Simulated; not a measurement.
# Ti3Y, a composed functional: a self-consistent calculation at fixed positions

Program: an electronic-structure code (development build), plane waves with its own PAW datasets. The cell is a known structure type with other elements put in, at an estimated volume. It was generated, and needn't be a real material.

## Input

Lengths are in Å, energies in eV and positions fractional. Keys for the starting density, mixing and convergence are left out.

```yaml
crystal:
  lattice:
    - [4.13859398, 0.0, 0.0]
    - [0.0, 4.13859398, 0.0]
    - [0.0, 0.0, 4.13859398]
  atoms:
    - { symbol: Ti, position: [0.0, 0.5, 0.5], spin: 1.0 }
    - { symbol: Ti, position: [0.5, 0.0, 0.5], spin: 1.0 }
    - { symbol: Ti, position: [0.5, 0.5, 0.0], spin: 1.0 }
    - { symbol: "Y", position: [0.0, 0.0, 0.0] }
kpoints:
  mp_grid: { grid: [4, 4, 4], shift: [0, 0, 0] }
magnetization:
  spin_polarized: true
scf:
  occupations: { method: cold, width: 0.1785 }
hamiltonian:
  pseudopotentials: { kind: paw }
  xc: { preset: r2scan0, exx: 0.092 }
basis:
  ecutwfc: 500
```

## Result

- Free energy: -11369.1565 eV per cell, -2842.2891 eV per atom (its zero depends on the PAW datasets)
- Energy extrapolated to zero smearing: -11369.1571 eV per cell
- Valence electrons: 47
- k-points at the start of the run: 10
- Spin: collinear
- Total spin moment of the cell: about 0.2 μB

Electrons near each atom are the smooth valence density's integral over a sphere (radii in Å: Ti 1.40, Y 1.40). The spheres may overlap, only waves up to 11 Å⁻¹ are summed, and the values aren't ionic charges. The spin moments are the program's own, from other spheres that don't overlap.

| Atom | Electrons | Spin moment, μB |
|---|---|---|
| Ti 1 | 10.98 | 0.04 |
| Ti 2 | 10.98 | 0.04 |
| Ti 3 | 10.98 | 0.04 |
| Y 4 | 9.34 | -0.01 |

Long-wave Fourier components of the smooth valence density, as its integral over the cell times exp(-iG·r), in electrons:

| h k l | d, Å | Re | Im |
|---|---|---|---|
| 0 0 1 | 4.139 | -1.84 | 0.00 |
| 0 1 0 | 4.139 | -1.84 | 0.00 |
| 1 0 0 | 4.139 | -1.84 | 0.00 |
| 0 1 1 | 2.926 | -1.95 | 0.00 |
| 0 1 -1 | 2.926 | -1.95 | 0.00 |
| 1 0 1 | 2.926 | -1.95 | 0.00 |
| 1 0 -1 | 2.926 | -1.95 | 0.00 |
| 1 1 0 | 2.926 | -1.95 | 0.00 |
| 1 -1 0 | 2.926 | -1.95 | 0.00 |
| 1 1 1 | 2.389 | 21.4 | 0.00 |
| 1 1 -1 | 2.389 | 21.4 | 0.00 |
| 1 -1 1 | 2.389 | 21.4 | 0.00 |
| 1 -1 -1 | 2.389 | 21.4 | 0.00 |
| 0 0 2 | 2.069 | 18.1 | 0.00 |

This state isn't known to be the ground state.
